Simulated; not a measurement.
# KNi2In9, a composed functional: a self-consistent calculation at fixed positions

Program: an electronic-structure code (development build), plane waves with its own PAW datasets. The cell is strained, with displaced atoms. It was generated, and needn't be a real material.

## Input

Lengths are in Å, energies in eV and positions fractional. Keys for the starting density, mixing and convergence are left out.

```yaml
crystal:
  lattice:
    - [4.422233, 7.899735, -0.092729]
    - [-4.612359, 8.009505, -0.073431]
    - [-0.009303, -0.046245, 4.358269]
  atoms:
    - { symbol: K, position: [0.994748, 0.010764, 0.003282] }
    - { symbol: Ni, position: [0.327903, 0.329806, 0.012588] }
    - { symbol: Ni, position: [0.658847, 0.677522, 0.003748] }
    - { symbol: In, position: [0.19414, 0.20926, 0.519548] }
    - { symbol: In, position: [0.794239, 0.402147, 0.499465] }
    - { symbol: In, position: [0.592929, 0.203851, 0.487728] }
    - { symbol: In, position: [0.788159, 0.795611, 0.502223] }
    - { symbol: In, position: [0.21266, 0.572622, 0.494167] }
    - { symbol: In, position: [0.413979, 0.799662, 0.512182] }
    - { symbol: In, position: [6.0e-06, 0.517771, 0.012051] }
    - { symbol: In, position: [0.507955, 0.501845, 0.013828] }
    - { symbol: In, position: [0.509482, 0.996644, 0.018812] }
kpoints:
  mp_grid: { grid: [3, 3, 4], shift: [0.5, 0.0, 0.5] }
magnetization:
  spin_polarized: false
scf:
  occupations: { method: cold, width: 0.0342 }
  lower_state_search: "off"
hamiltonian:
  pseudopotentials: { kind: paw }
  xc: { exchange: { b88: 0.49, rpw86: 0.51 }, correlation: lda }
basis:
  ecutwfc: 420
```

## Result

- Free energy: -64536.5788 eV per cell, -5378.0482 eV per atom (its zero depends on the PAW datasets)
- Energy extrapolated to zero smearing: -64536.5784 eV per cell
- Valence electrons: 162
- k-points at the start of the run: 18
- Spin: not polarised

Electrons near each atom are the smooth valence density's integral over a sphere (radii in Å: K 1.40, Ni 1.38, In 1.40). The spheres may overlap, only waves up to 11 Å⁻¹ are summed, and the values aren't ionic charges.

| Atom | Electrons |
|---|---|
| K 1 | 7.81 |
| Ni 2 | 17.51 |
| Ni 3 | 17.56 |
| In 4 | 11.44 |
| In 5 | 11.46 |
| In 6 | 11.45 |
| In 7 | 11.47 |
| In 8 | 11.45 |
| In 9 | 11.44 |
| In 10 | 11.54 |
| In 11 | 11.51 |
| In 12 | 11.56 |

Long-wave Fourier components of the smooth valence density, as its integral over the cell times exp(-iG·r), in electrons:

| h k l | d, Å | Re | Im |
|---|---|---|---|
| 1 1 0 | 7.952 | -29.5 | -0.21 |
| 0 1 0 | 7.937 | -26.6 | -0.26 |
| 1 0 0 | 7.774 | -28.4 | 1.50 |
| 1 2 0 | 4.621 | 18.7 | -5.39 |
| 2 1 0 | 4.524 | 18.5 | 3.19 |
| 1 -1 0 | 4.516 | 18.8 | 5.02 |
| 0 0 1 | 4.357 | 8.34 | -3.53 |
| 2 2 0 | 3.976 | -3.53 | -4.98 |
| 0 2 0 | 3.969 | -6.40 | 0.31 |
| 2 0 0 | 3.887 | -4.61 | -4.17 |
| 1 1 -1 | 3.856 | -16.5 | 0.18 |
| 0 1 -1 | 3.830 | -10.8 | 0.89 |
| 1 0 -1 | 3.825 | -13.6 | -2.13 |
| 0 1 1 | 3.809 | -12.5 | 4.22 |

This state isn't known to be the ground state.
